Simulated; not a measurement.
# IrRb2F6, r2SCAN: a self-consistent calculation at fixed positions

Program: an electronic-structure code (development build), plane waves with its own PAW datasets. The cell is strained, with displaced atoms. It was generated, and needn't be a real material.

## Input

Lengths are in Å, energies in eV and positions fractional. Keys for the starting density, mixing and convergence are left out.

```yaml
crystal:
  lattice:
    - [3.047124, 5.258524, -0.002031]
    - [-3.065455, 5.269107, 0.020544]
    - [-0.018123, 0.00858, 4.878473]
  atoms:
    - { symbol: Ir, position: [0.035187, 0.002754, 0.467244] }
    - { symbol: Rb, position: [0.6638, 0.685565, 0.211691] }
    - { symbol: Rb, position: [0.320337, 0.311265, 0.764394] }
    - { symbol: F, position: [0.172394, 0.152439, 0.284233] }
    - { symbol: F, position: [0.705954, 0.133322, 0.324284] }
    - { symbol: F, position: [0.130203, 0.686865, 0.277444] }
    - { symbol: F, position: [0.271814, 0.86411, 0.733836] }
    - { symbol: F, position: [0.855805, 0.88349, 0.689578] }
    - { symbol: F, position: [0.866953, 0.303628, 0.725128] }
kpoints:
  mp_grid: { grid: [4, 4, 4], shift: [0.0, 0.5, 0.5] }
magnetization:
  spin_polarized: false
scf:
  occupations: { method: fermi_dirac, width: 0.058 }
  lower_state_search: "off"
hamiltonian:
  pseudopotentials: { kind: paw }
  xc: r2scan
basis:
  ecutwfc: 500
```

## Result

- Free energy: -23365.2578 eV per cell, -2596.1398 eV per atom (its zero depends on the PAW datasets)
- Energy extrapolated to zero smearing: -23365.2128 eV per cell
- Valence electrons: 77
- k-points at the start of the run: 32
- Spin: not polarised

Electrons near each atom are the smooth valence density's integral over a sphere (radii in Å: Ir 1.40, Rb 1.40, F 0.96). The spheres may overlap, only waves up to 11 Å⁻¹ are summed, and the values aren't ionic charges.

| Atom | Electrons |
|---|---|
| Ir 1 | 17.25 |
| Rb 2 | 7.45 |
| Rb 3 | 7.46 |
| F 4 | 6.89 |
| F 5 | 6.78 |
| F 6 | 6.74 |
| F 7 | 6.82 |
| F 8 | 6.78 |
| F 9 | 6.72 |

Long-wave Fourier components of the smooth valence density, as its integral over the cell times exp(-iG·r), in electrons:

| h k l | d, Å | Re | Im |
|---|---|---|---|
| 0 1 0 | 5.294 | 21.2 | -1.33 |
| 1 0 0 | 5.278 | 20.5 | -3.98 |
| 1 1 0 | 5.264 | 15.2 | -2.09 |
| 0 0 1 | 4.878 | -20.4 | -2.11 |
| 0 1 1 | 3.602 | -12.0 | 1.07 |
| 1 0 -1 | 3.591 | -15.0 | 1.02 |
| 1 1 1 | 3.584 | -13.0 | -0.13 |
| 1 0 1 | 3.574 | -12.9 | -0.05 |
| 0 1 -1 | 3.573 | -18.7 | 2.73 |
| 1 1 -1 | 3.572 | -14.1 | -1.95 |
| 1 -1 0 | 3.056 | 9.14 | -1.79 |
| 1 2 0 | 3.048 | 8.14 | 1.35 |
| 2 1 0 | 3.039 | 7.65 | -1.43 |
| 0 2 0 | 2.647 | -6.40 | -0.59 |

This state isn't known to be the ground state.
